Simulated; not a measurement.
# Lu2Si2Au2, r2SCAN: a self-consistent calculation at fixed positions

Program: an electronic-structure code (development build), plane waves with its own PAW datasets. The cell matches entry 1510227 of the Crystallography Open Database, at 0.999 times its volume per atom.

## Input

Lengths are in Å, energies in eV and positions fractional. Keys for the starting density, mixing and convergence are left out.

```yaml
crystal:
  lattice:
    - [2.13294, 3.69436, 0.0]
    - [-2.13294, 3.69436, 0.0]
    - [0.0, 0.0, 7.149124]
  atoms:
    - { symbol: Lu, position: [0.0, 0.0, 0.0] }
    - { symbol: Lu, position: [0.0, 0.0, 0.5] }
    - { symbol: Si, position: [0.3333, 0.3334, 0.295] }
    - { symbol: Si, position: [0.3334, 0.3333, 0.705] }
    - { symbol: Au, position: [0.6667, 0.6666, 0.222] }
    - { symbol: Au, position: [0.6666, 0.6667, 0.778] }
kpoints:
  mp_grid: { grid: [5, 5, 3], shift: [0.0, 0.0, 0.0] }
magnetization:
  spin_polarized: false
scf:
  occupations: { method: gaussian, width: 0.1689 }
  lower_state_search: "off"
hamiltonian:
  pseudopotentials: { kind: paw }
  xc: r2scan
basis:
  ecutwfc: 500
```

## Result

- Free energy: -57097.5186 eV per cell, -9516.2531 eV per atom (its zero depends on the PAW datasets)
- Energy extrapolated to zero smearing: -57097.5051 eV per cell
- Valence electrons: 96
- k-points at the start of the run: 24
- Spin: not polarised

Electrons near each atom are the smooth valence density's integral over a sphere (radii in Å: Lu 1.40, Si 1.40, Au 1.40). The spheres may overlap, only waves up to 11 Å⁻¹ are summed, and the values aren't ionic charges.

| Atom | Electrons |
|---|---|
| Lu 1 | 22.87 |
| Lu 2 | 22.96 |
| Si 3 | 3.54 |
| Si 4 | 3.54 |
| Au 5 | 18.15 |
| Au 6 | 18.15 |

Long-wave Fourier components of the smooth valence density, as the integral over the cell of the density times exp(-iG·r), in electrons:

| h k l | d, Å | Re | Im |
|---|---|---|---|
| 0 0 1 | 7.149 | 4.25 | 0.00 |
| 0 1 0 | 3.694 | 22.7 | 20.8 |
| 1 0 0 | 3.694 | 22.7 | 20.8 |
| 1 1 0 | 3.694 | 22.7 | -20.8 |
| 0 0 2 | 3.575 | 9.81 | 0.00 |
| 0 1 1 | 3.282 | -1.83 | 4.55 |
| 0 1 -1 | 3.282 | -1.83 | 4.54 |
| 1 0 1 | 3.282 | -1.83 | 4.54 |
| 1 0 -1 | 3.282 | -1.83 | 4.55 |
| 1 1 1 | 3.282 | -1.83 | -4.55 |
| 1 1 -1 | 3.282 | -1.83 | -4.55 |
| 0 1 2 | 2.569 | 40.9 | -15.3 |
| 0 1 -2 | 2.569 | 40.9 | -15.3 |
| 1 0 2 | 2.569 | 40.9 | -15.3 |

This state isn't known to be the ground state.
